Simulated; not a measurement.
# C2Rh4B4CeSm, r2SCAN: a self-consistent calculation at fixed positions

Program: an electronic-structure code (development build), plane waves with its own PAW datasets. The cell is a crystal's, with a point defect. It was generated, and needn't be a real material.

## Input

Lengths are in Å, energies in eV and positions fractional. Keys for the starting density, mixing and convergence are left out.

```yaml
crystal:
  lattice:
    - [-1.935995, 1.827529, 5.098677]
    - [3.707855, -0.010925, -0.05786]
    - [-0.021851, 7.332488, -0.016701]
  atoms:
    - { symbol: C, position: [0.982405, 0.979343, 0.985741] }
    - { symbol: C, position: [0.032649, 0.024294, 0.494375] }
    - { symbol: Rh, position: [0.480866, 0.207504, 0.643321] }
    - { symbol: Rh, position: [0.50181, 0.232578, 0.126362] }
    - { symbol: Rh, position: [0.501475, 0.763114, 0.861835] }
    - { symbol: Rh, position: [0.485132, 0.738606, 0.376385] }
    - { symbol: B, position: [0.271719, 0.142261, 0.932347] }
    - { symbol: B, position: [0.286023, 0.161943, 0.426278] }
    - { symbol: B, position: [0.689961, 0.846042, 0.569137] }
    - { symbol: B, position: [0.67584, 0.842563, 0.079817] }
    - { symbol: Ce, position: [0.982377, 0.520582, 0.255996] }
    - { symbol: Sm, position: [0.000437, 0.531173, 0.745413] }
kpoints:
  mp_grid: { grid: [4, 5, 3], shift: [0.5, 0.0, 0.0] }
magnetization:
  spin_polarized: false
scf:
  occupations: { method: fermi_dirac }
  lower_state_search: standard
hamiltonian:
  pseudopotentials: { kind: paw }
  xc: r2scan
basis:
  ecutwfc: 500
```

## Result

- Free energy: -41638.4851 eV per cell, -3469.8738 eV per atom (its zero depends on the PAW datasets)
- Energy extrapolated to zero smearing: -41638.3459 eV per cell
- Valence electrons: 116
- k-points at the start of the run: 30
- Spin: not polarised

Electrons near each atom are the smooth valence density's integral over a sphere (radii in Å: C 1.06, Rh 1.40, B 1.15, Ce 1.40, Sm 1.40). The spheres may overlap, only waves up to 11 Å⁻¹ are summed, and the values aren't ionic charges.

| Atom | Electrons |
|---|---|
| C 1 | 4.22 |
| C 2 | 4.35 |
| Rh 3 | 17.07 |
| Rh 4 | 17.01 |
| Rh 5 | 17.03 |
| Rh 6 | 17.06 |
| B 7 | 3.63 |
| B 8 | 4.16 |
| B 9 | 3.37 |
| B 10 | 3.68 |
| Ce 11 | 9.38 |
| Sm 12 | 13.85 |

Long-wave Fourier components of the smooth valence density, as its integral over the cell times exp(-iG·r), in electrons:

| h k l | d, Å | Re | Im |
|---|---|---|---|
| 0 0 1 | 6.906 | -0.62 | 6.14 |
| 1 0 0 | 5.072 | -32.5 | -2.53 |
| 1 0 1 | 4.960 | 0.45 | 5.85 |
| 1 0 -1 | 3.557 | -1.72 | -0.41 |
| 1 -1 0 | 3.516 | -9.92 | -2.93 |
| 0 0 2 | 3.453 | -10.5 | 0.65 |
| 0 1 0 | 3.447 | -1.30 | 3.04 |
| 1 0 2 | 3.443 | -1.75 | 0.11 |
| 1 -1 1 | 3.286 | 0.71 | -6.46 |
| 0 1 1 | 3.242 | -0.64 | -2.27 |
| 1 -1 -1 | 3.001 | -0.74 | 3.40 |
| 0 1 -1 | 2.948 | 1.95 | 0.32 |
| 2 0 1 | 2.691 | 0.45 | 3.59 |
| 1 -1 2 | 2.614 | -17.6 | 5.74 |

This state isn't known to be the ground state.
